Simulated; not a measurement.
# Sb4Pr2Cu2, r2SCAN +U: a self-consistent calculation at fixed positions

Program: an electronic-structure code (development build), plane waves with its own PAW datasets. The cell is a known structure type with other elements put in, at an estimated volume. It was generated, and needn't be a real material.

## Input

Lengths are in Å, energies in eV and positions fractional. Keys for the starting density, mixing and convergence are left out.

```yaml
crystal:
  lattice:
    - [4.48378283, 0.0, 0.0]
    - [0.0, 4.48378283, 0.0]
    - [0.0, 0.0, 9.83549126]
  atoms:
    - { symbol: Sb, position: [0.75, 0.25, 0.5] }
    - { symbol: Sb, position: [0.25, 0.75, 0.5] }
    - { symbol: Sb, position: [0.25, 0.25, 0.6564] }
    - { symbol: Sb, position: [0.75, 0.75, 0.3436] }
    - { symbol: Pr, position: [0.25, 0.25, 0.2622], spin: 2.0 }
    - { symbol: Pr, position: [0.75, 0.75, 0.7378], spin: 2.0 }
    - { symbol: Cu, position: [0.75, 0.25, 0.0], spin: 1.0 }
    - { symbol: Cu, position: [0.25, 0.75, 0.0], spin: 1.0 }
kpoints:
  mp_grid: { grid: [4, 4, 2], shift: [0.5, 0.5, 0.5] }
magnetization:
  spin_polarized: true
scf:
  occupations: { method: gaussian, width: 0.1974 }
hamiltonian:
  pseudopotentials: { kind: paw }
  xc: r2scan
  hubbard:
    projectors: all-electron-ortho-atomic
    sites:
      - { species: Cu, l: d, u_eff: 5.81 }
      - { species: Pr, l: f, u_eff: 5.54 }
basis:
  ecutwfc: 500
```

## Result

- Free energy: -53149.2661 eV per cell, -6643.6583 eV per atom (its zero depends on the PAW datasets)
- Energy extrapolated to zero smearing: -53149.2055 eV per cell
- Valence electrons: 124
- k-points at the start of the run: 16 (the crystal's symmetry wasn't imposed)
- Spin: collinear
- Total spin moment of the cell: about 5.2 μB

Electrons near each atom are the smooth valence density's integral over a sphere (radii in Å: Sb 1.40, Pr 1.40, Cu 1.40). The spheres may overlap, only waves up to 11 Å⁻¹ are summed, and the values aren't ionic charges. The spin moments are the program's own, from other spheres that don't overlap.

| Atom | Electrons | Spin moment, μB |
|---|---|---|
| Sb 1 | 13.56 | 0.03 |
| Sb 2 | 13.56 | 0.03 |
| Sb 3 | 13.42 | 0.04 |
| Sb 4 | 13.42 | 0.04 |
| Pr 5 | 10.39 | 2.17 |
| Pr 6 | 10.39 | 2.17 |
| Cu 7 | 18.15 | 0.03 |
| Cu 8 | 18.15 | 0.03 |

Long-wave Fourier components of the smooth valence density, as its integral over the cell times exp(-iG·r), in electrons:

| h k l | d, Å | Re | Im |
|---|---|---|---|
| 0 0 1 | 9.835 | -8.67 | 0.00 |
| 0 0 2 | 4.918 | 31.0 | 0.00 |
| 0 1 1 | 4.080 | 2.61 | 0.00 |
| 0 1 -1 | 4.080 | -2.61 | 0.00 |
| 1 0 1 | 4.080 | 2.63 | 0.00 |
| 1 0 -1 | 4.080 | -2.63 | 0.00 |
| 0 1 2 | 3.313 | -15.5 | 0.00 |
| 0 1 -2 | 3.313 | 15.5 | 0.00 |
| 1 0 2 | 3.313 | -15.5 | 0.00 |
| 1 0 -2 | 3.313 | 15.5 | 0.00 |
| 0 0 3 | 3.279 | 33.2 | 0.00 |
| 1 1 0 | 3.171 | 18.1 | 0.00 |
| 1 -1 0 | 3.171 | -18.1 | 0.00 |
| 1 1 1 | 3.018 | 22.2 | 0.00 |

This state isn't known to be the ground state. An open f shell has many self-consistent states, and a run often ends in a higher one.
